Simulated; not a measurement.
# Tm2Cs2Se6Zn2, PBE +U: a self-consistent calculation at fixed positions

Program: an electronic-structure code (development build), plane waves with its own PAW datasets. The cell is strained, with displaced atoms. It was generated, and needn't be a real material.

## Input

Lengths are in Å, energies in eV and positions fractional. Keys for the starting density, mixing and convergence are left out.

```yaml
crystal:
  lattice:
    - [4.050917, -0.011614, 0.027057]
    - [2.047851, -8.021696, -0.020841]
    - [-0.071322, -0.046991, -10.674707]
  atoms:
    - { symbol: Tm, position: [0.99992, 0.021731, 0.979274], spin: 2.0 }
    - { symbol: Tm, position: [0.014372, 0.995006, 0.48459], spin: -2.0 }
    - { symbol: Cs, position: [0.73992, 0.478091, 0.764958] }
    - { symbol: Cs, position: [0.257459, 0.506137, 0.237958] }
    - { symbol: Se, position: [0.346901, 0.289324, 0.945899] }
    - { symbol: Se, position: [0.644445, 0.771384, 0.450627] }
    - { symbol: Se, position: [0.521071, 0.764175, 0.054849] }
    - { symbol: Se, position: [0.302928, 0.266003, 0.546437] }
    - { symbol: Se, position: [0.063933, 0.887518, 0.751126] }
    - { symbol: Se, position: [0.919744, 0.129593, 0.238901] }
    - { symbol: Zn, position: [0.434865, 0.085019, 0.760247] }
    - { symbol: Zn, position: [0.603693, 0.931794, 0.242781] }
kpoints:
  mp_grid: { grid: [5, 3, 2], shift: [0.0, 0.0, 0.5] }
magnetization:
  spin_polarized: true
scf:
  occupations: { method: fermi_dirac }
hamiltonian:
  pseudopotentials: { kind: paw }
  xc: pbe
  hubbard:
    projectors: atomic
    sites: [{ species: Tm, l: f, u: 5.65, j: 0.79 }]
basis:
  ecutwfc: 420
```

## Result

- Free energy: -76630.5159 eV per cell, -6385.8763 eV per atom (its zero depends on the PAW datasets)
- Energy extrapolated to zero smearing: -76630.4696 eV per cell
- Valence electrons: 184
- k-points at the start of the run: 15
- Spin: collinear
- Total spin moment of the cell: about -0.1 μB

Electrons near each atom are the smooth valence density's integral over a sphere (radii in Å: Tm 1.40, Cs 1.40, Se 1.40, Zn 1.40). The spheres may overlap, only waves up to 11 Å⁻¹ are summed, and the values aren't ionic charges. The spin moments are the program's own, from other spheres that don't overlap.

| Atom | Electrons | Spin moment, μB |
|---|---|---|
| Tm 1 | 20.72 | 1.85 |
| Tm 2 | 20.69 | -1.88 |
| Cs 3 | 6.74 | 0.00 |
| Cs 4 | 6.72 | 0.00 |
| Se 5 | 15.07 | 0.00 |
| Se 6 | 15.11 | 0.00 |
| Se 7 | 15.08 | 0.00 |
| Se 8 | 14.96 | -0.01 |
| Se 9 | 15.12 | 0.00 |
| Se 10 | 15.12 | 0.00 |
| Zn 11 | 11.22 | 0.00 |
| Zn 12 | 11.31 | 0.00 |

Long-wave Fourier components of the smooth valence density, as its integral over the cell times exp(-iG·r), in electrons:

| h k l | d, Å | Re | Im |
|---|---|---|---|
| 0 0 1 | 10.674 | 3.33 | 0.40 |
| 0 1 0 | 8.016 | 67.5 | -4.91 |
| 0 1 1 | 6.437 | 7.74 | -5.20 |
| 0 1 -1 | 6.383 | -12.0 | -2.34 |
| 0 0 2 | 5.337 | 22.7 | 8.06 |
| 0 1 2 | 4.460 | 10.4 | 6.70 |
| 0 1 -2 | 4.425 | 6.64 | -5.91 |
| 0 2 0 | 4.008 | 7.71 | 10.2 |
| 1 1 0 | 3.933 | 8.55 | -4.07 |
| 1 0 0 | 3.922 | 9.64 | -9.17 |
| 0 2 1 | 3.763 | -9.38 | -2.49 |
| 0 2 -1 | 3.741 | 12.8 | -6.61 |
| 1 1 -1 | 3.703 | 19.0 | -2.22 |
| 1 0 -1 | 3.699 | -28.8 | -6.97 |

This state isn't known to be the ground state. An open f shell has many self-consistent states, and a run often ends in a higher one.
